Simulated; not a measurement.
# Er2Rh6B4, r2SCAN: a self-consistent calculation at fixed positions

Program: an electronic-structure code (development build), plane waves with its own PAW datasets. The cell is strained, with displaced atoms. It was generated, and needn't be a real material.

## Input

Lengths are in Å, energies in eV and positions fractional. Keys for the starting density, mixing and convergence are left out.

```yaml
crystal:
  lattice:
    - [2.614268, 4.669124, -0.156652]
    - [2.585784, -4.768215, 3.173005]
    - [2.897568, -4.717633, -3.333674]
  atoms:
    - { symbol: Er, position: [0.008082, 0.998178, 0.994994] }
    - { symbol: Er, position: [0.006961, 0.496252, 0.510456] }
    - { symbol: Rh, position: [0.486249, 0.987041, 0.486432] }
    - { symbol: Rh, position: [0.502464, 0.491346, 0.975599] }
    - { symbol: Rh, position: [0.519271, 0.768269, 0.230736] }
    - { symbol: Rh, position: [0.520236, 0.273752, 0.738839] }
    - { symbol: Rh, position: [0.977682, 0.02548, 0.490803] }
    - { symbol: Rh, position: [0.93175, 0.465848, 0.982411] }
    - { symbol: B, position: [0.354684, 0.813684, 0.830817] }
    - { symbol: B, position: [0.332265, 0.312294, 0.34006] }
    - { symbol: B, position: [0.63956, 0.659651, 0.667621] }
    - { symbol: B, position: [0.695776, 0.169709, 0.184255] }
kpoints:
  mp_grid: { grid: [4, 4, 3], shift: [0.5, 0.5, 0.0] }
magnetization:
  spin_polarized: false
scf:
  occupations: { method: fermi_dirac }
  lower_state_search: standard
hamiltonian:
  pseudopotentials: { kind: paw }
  xc: r2scan
basis:
  ecutwfc: 500
```

## Result

- Free energy: -63316.3736 eV per cell, -5276.3645 eV per atom (its zero depends on the PAW datasets)
- Energy extrapolated to zero smearing: -63315.9363 eV per cell
- Valence electrons: 158
- k-points at the start of the run: 24
- Spin: not polarised

Electrons near each atom are the smooth valence density's integral over a sphere (radii in Å: Er 1.40, Rh 1.40, B 1.15). The spheres may overlap, only waves up to 11 Å⁻¹ are summed, and the values aren't ionic charges.

| Atom | Electrons |
|---|---|
| Er 1 | 19.99 |
| Er 2 | 20.01 |
| Rh 3 | 16.69 |
| Rh 4 | 16.82 |
| Rh 5 | 16.47 |
| Rh 6 | 16.77 |
| Rh 7 | 16.72 |
| Rh 8 | 16.95 |
| B 9 | 2.69 |
| B 10 | 2.75 |
| B 11 | 3.16 |
| B 12 | 3.37 |

Long-wave Fourier components of the smooth valence density, as its integral over the cell times exp(-iG·r), in electrons:

| h k l | d, Å | Re | Im |
|---|---|---|---|
| 0 0 1 | 5.529 | 0.23 | 3.64 |
| 0 1 0 | 5.166 | -0.46 | -5.23 |
| 1 -1 -1 | 4.704 | 4.92 | -8.08 |
| 0 1 1 | 4.700 | 4.60 | -9.41 |
| 1 0 0 | 4.586 | 2.62 | 8.58 |
| 1 -1 0 | 4.253 | 0.14 | 1.10 |
| 1 0 -1 | 4.005 | -1.09 | 4.44 |
| 0 1 -1 | 3.243 | -31.0 | 9.42 |
| 1 0 1 | 3.192 | -1.56 | 4.93 |
| 1 -1 -2 | 3.154 | -2.19 | -3.09 |
| 1 -2 -1 | 3.117 | 2.34 | -5.75 |
| 1 1 0 | 2.952 | 3.04 | -8.80 |
| 0 1 2 | 2.905 | 2.83 | -3.08 |
| 1 -1 1 | 2.765 | 45.7 | -4.69 |

This state isn't known to be the ground state.
